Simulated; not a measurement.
# Ca2Ag2, PBE: a self-consistent calculation at fixed positions

Program: an electronic-structure code (development build), plane waves with its own PAW datasets. The cell is strained, with displaced atoms. It was generated, and needn't be a real material.

## Input

Lengths are in Å, energies in eV and positions fractional. Keys for the starting density, mixing and convergence are left out.

```yaml
crystal:
  lattice:
    - [4.053144, -0.118359, 0.106491]
    - [2.193654, -5.798999, -0.009486]
    - [-0.122132, -0.050965, -4.716151]
  atoms:
    - { symbol: Ca, position: [0.118855, 0.70962, 0.741594] }
    - { symbol: Ca, position: [0.879615, 0.300018, 0.21923] }
    - { symbol: Ag, position: [0.310705, 0.166828, 0.761346] }
    - { symbol: Ag, position: [0.610285, 0.837803, 0.247395] }
kpoints:
  mp_grid: { grid: [5, 3, 4], shift: [0.0, 0.0, 0.0] }
magnetization:
  spin_polarized: false
scf:
  occupations: { method: fermi_dirac }
  lower_state_search: "off"
hamiltonian:
  pseudopotentials: { kind: paw }
  xc: pbe
basis:
  ecutwfc: 420
```

## Result

- Free energy: -18815.8114 eV per cell, -4703.9528 eV per atom (its zero depends on the PAW datasets)
- Energy extrapolated to zero smearing: -18815.7695 eV per cell
- Valence electrons: 58
- k-points at the start of the run: 31
- Spin: not polarised

Electrons near each atom are the smooth valence density's integral over a sphere (radii in Å: Ca 1.40, Ag 1.40). The spheres may overlap, only waves up to 11 Å⁻¹ are summed, and the values aren't ionic charges.

| Atom | Electrons |
|---|---|
| Ca 1 | 8.39 |
| Ca 2 | 8.43 |
| Ag 3 | 18.07 |
| Ag 4 | 18.04 |

Long-wave Fourier components of the smooth valence density, as the integral over the cell of the density times exp(-iG·r), in electrons:

| h k l | d, Å | Re | Im |
|---|---|---|---|
| 0 1 0 | 5.731 | 12.7 | -0.11 |
| 0 0 1 | 4.710 | 2.44 | 0.09 |
| 1 1 0 | 3.886 | -22.6 | -6.99 |
| 1 0 0 | 3.745 | -6.88 | -4.14 |
| 0 1 1 | 3.683 | 12.7 | -2.25 |
| 0 1 -1 | 3.597 | -11.9 | -2.14 |
| 1 1 -1 | 3.063 | 11.5 | -1.21 |
| 1 0 -1 | 3.016 | -27.3 | -4.94 |
| 1 1 1 | 2.937 | -12.7 | -1.61 |
| 0 2 0 | 2.866 | -20.7 | 0.89 |
| 1 2 0 | 2.863 | -20.7 | -1.68 |
| 1 0 1 | 2.853 | 26.3 | 5.14 |
| 1 -1 0 | 2.699 | 0.07 | 2.08 |
| 0 2 1 | 2.475 | 22.7 | -0.77 |

This state isn't known to be the ground state.
